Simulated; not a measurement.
# O4Au2K2Na4Ga, r2SCAN: a self-consistent calculation at fixed positions

Program: an electronic-structure code (development build), plane waves with its own PAW datasets. The cell is a crystal's, with a point defect. It was generated, and needn't be a real material.

## Input

Lengths are in Å, energies in eV and positions fractional. Keys for the starting density, mixing and convergence are left out.

```yaml
crystal:
  lattice:
    - [10.699072, -0.028287, 0.049557]
    - [-0.015092, 5.593816, -0.029384]
    - [0.019328, -0.021479, 4.287268]
  atoms:
    - { symbol: O, position: [0.141588, 0.750798, 0.041041] }
    - { symbol: O, position: [0.86154, 0.239549, 0.026129] }
    - { symbol: O, position: [0.63651, 0.71549, 0.56251] }
    - { symbol: O, position: [0.364996, 0.228078, 0.512765] }
    - { symbol: Au, position: [0.978591, 0.987786, 0.016222] }
    - { symbol: Au, position: [0.499359, 0.495277, 0.528166] }
    - { symbol: K, position: [0.01214, 0.498114, 0.543587] }
    - { symbol: K, position: [0.524077, 0.026674, 0.981795] }
    - { symbol: Na, position: [0.267908, 0.344123, 0.007524] }
    - { symbol: Na, position: [0.731011, 0.61819, 0.962497] }
    - { symbol: Na, position: [0.77884, 0.101256, 0.504967] }
    - { symbol: Na, position: [0.231458, 0.913533, 0.453782] }
    - { symbol: Ga, position: [0.291854, 0.763122, 0.97804] }
kpoints:
  mp_grid: { grid: [2, 3, 4], shift: [0.0, 0.5, 0.5] }
magnetization:
  spin_polarized: false
scf:
  occupations: { method: fermi_dirac }
  lower_state_search: "off"
hamiltonian:
  pseudopotentials: { kind: paw }
  xc: r2scan
basis:
  ecutwfc: 500
```

## Result

- Free energy: -41429.5465 eV per cell, -3186.8882 eV per atom (its zero depends on the PAW datasets)
- Energy extrapolated to zero smearing: -41429.4818 eV per cell
- Valence electrons: 129
- k-points at the start of the run: 12
- Spin: not polarised

Electrons near each atom are the smooth valence density's integral over a sphere (radii in Å: O 0.95, Au 1.40, K 1.40, Na 1.40, Ga 1.40). The spheres may overlap, only waves up to 11 Å⁻¹ are summed, and the values aren't ionic charges.

| Atom | Electrons |
|---|---|
| O 1 | 5.83 |
| O 2 | 5.65 |
| O 3 | 5.66 |
| O 4 | 5.57 |
| Au 5 | 18.05 |
| Au 6 | 18.07 |
| K 7 | 7.83 |
| K 8 | 7.87 |
| Na 9 | 8.39 |
| Na 10 | 8.40 |
| Na 11 | 8.26 |
| Na 12 | 8.61 |
| Ga 13 | 13.07 |

Long-wave Fourier components of the smooth valence density, as its integral over the cell times exp(-iG·r), in electrons:

| h k l | d, Å | Re | Im |
|---|---|---|---|
| 1 0 0 | 10.699 | -3.22 | -9.20 |
| 0 1 0 | 5.593 | 3.68 | 9.00 |
| 2 0 0 | 5.349 | 1.85 | 8.11 |
| 1 -1 0 | 4.968 | 13.1 | 0.20 |
| 1 1 0 | 4.946 | 28.7 | -0.76 |
| 0 0 1 | 4.287 | 11.0 | 4.80 |
| 1 0 1 | 3.992 | 18.4 | -13.4 |
| 1 0 -1 | 3.967 | 27.0 | 0.07 |
| 2 -1 0 | 3.876 | -23.3 | 14.3 |
| 2 1 0 | 3.856 | 15.5 | -1.63 |
| 3 0 0 | 3.566 | 5.00 | 13.9 |
| 0 1 -1 | 3.420 | 19.8 | 17.2 |
| 0 1 1 | 3.386 | 15.1 | 2.62 |
| 2 0 1 | 3.360 | -8.27 | 8.59 |

This state isn't known to be the ground state.
